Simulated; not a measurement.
# Au4Sn4F4, PBE with spin-orbit coupling: a self-consistent calculation at fixed positions

Program: an electronic-structure code (development build), plane waves with its own PAW datasets. The cell is a known structure type with other elements put in, then strained and with its atoms displaced. It was generated, and needn't be a real material.

## Input

Lengths are in Å, energies in eV and positions fractional. Keys for the starting density, mixing and convergence are left out.

```yaml
crystal:
  lattice:
    - [7.007004, 0.168144, -0.188114]
    - [0.181909, 7.920747, 0.046992]
    - [-0.113986, 0.02632, 4.202775]
  atoms:
    - { symbol: Au, position: [0.197252, 0.374588, 0.25701] }
    - { symbol: Au, position: [0.801617, 0.624904, 0.758798] }
    - { symbol: Au, position: [0.711492, 0.133442, 0.251734] }
    - { symbol: Au, position: [0.29888, 0.852846, 0.740168] }
    - { symbol: Sn, position: [0.35214, 0.05899, 0.251455] }
    - { symbol: Sn, position: [0.660035, 0.935414, 0.760284] }
    - { symbol: Sn, position: [0.842357, 0.441464, 0.227695] }
    - { symbol: Sn, position: [0.167677, 0.571661, 0.721805] }
    - { symbol: F, position: [0.489306, 0.665813, 0.252396] }
    - { symbol: F, position: [0.513021, 0.334373, 0.769795] }
    - { symbol: F, position: [0.979111, 0.826586, 0.231451] }
    - { symbol: F, position: [0.015647, 0.150749, 0.75601] }
kpoints:
  mp_grid: { grid: [3, 3, 4], shift: [0.5, 0.0, 0.0] }
magnetization:
  noncollinear: true
  spin_orbit: true
scf:
  occupations: { method: fermi_dirac }
hamiltonian:
  pseudopotentials: { kind: paw_fr }
  xc: pbe
basis:
  ecutwfc: 420
```

## Result

- Free energy: -80081.0162 eV per cell, -6673.4180 eV per atom (its zero depends on the PAW datasets)
- Energy extrapolated to zero smearing: -80080.9629 eV per cell
- Valence electrons: 160
- k-points at the start of the run: 19
- Spin: spinor wavefunctions, with every site's spin moment under 0.01 μB

Electrons near each atom are the smooth valence density's integral over a sphere (radii in Å: Au 1.40, Sn 1.40, F 0.96). The spheres may overlap, only waves up to 11 Å⁻¹ are summed, and the values aren't ionic charges.

| Atom | Electrons |
|---|---|
| Au 1 | 17.98 |
| Au 2 | 18.02 |
| Au 3 | 17.90 |
| Au 4 | 17.97 |
| Sn 5 | 12.25 |
| Sn 6 | 12.29 |
| Sn 7 | 12.41 |
| Sn 8 | 12.40 |
| F 9 | 6.58 |
| F 10 | 6.57 |
| F 11 | 6.58 |
| F 12 | 6.57 |

Long-wave Fourier components of the smooth valence density, as its integral over the cell times exp(-iG·r), in electrons:

| h k l | d, Å | Re | Im |
|---|---|---|---|
| 0 1 0 | 7.913 | -2.02 | 2.80 |
| 1 0 0 | 6.994 | 0.60 | 0.78 |
| 1 1 0 | 5.368 | -19.6 | 1.09 |
| 1 -1 0 | 5.121 | -24.1 | 1.82 |
| 0 0 1 | 4.198 | 0.94 | -0.10 |
| 0 2 0 | 3.957 | 10.5 | -1.83 |
| 0 1 1 | 3.730 | -34.2 | -0.76 |
| 1 0 -1 | 3.689 | -1.07 | 5.96 |
| 0 1 -1 | 3.687 | 34.2 | -0.83 |
| 1 2 0 | 3.516 | 27.0 | 1.16 |
| 1 0 1 | 3.516 | 1.52 | 4.35 |
| 2 0 0 | 3.497 | -34.4 | 2.48 |
| 1 -2 0 | 3.376 | -24.1 | 3.84 |
| 1 1 -1 | 3.360 | -6.89 | -4.06 |

This state isn't known to be the ground state.
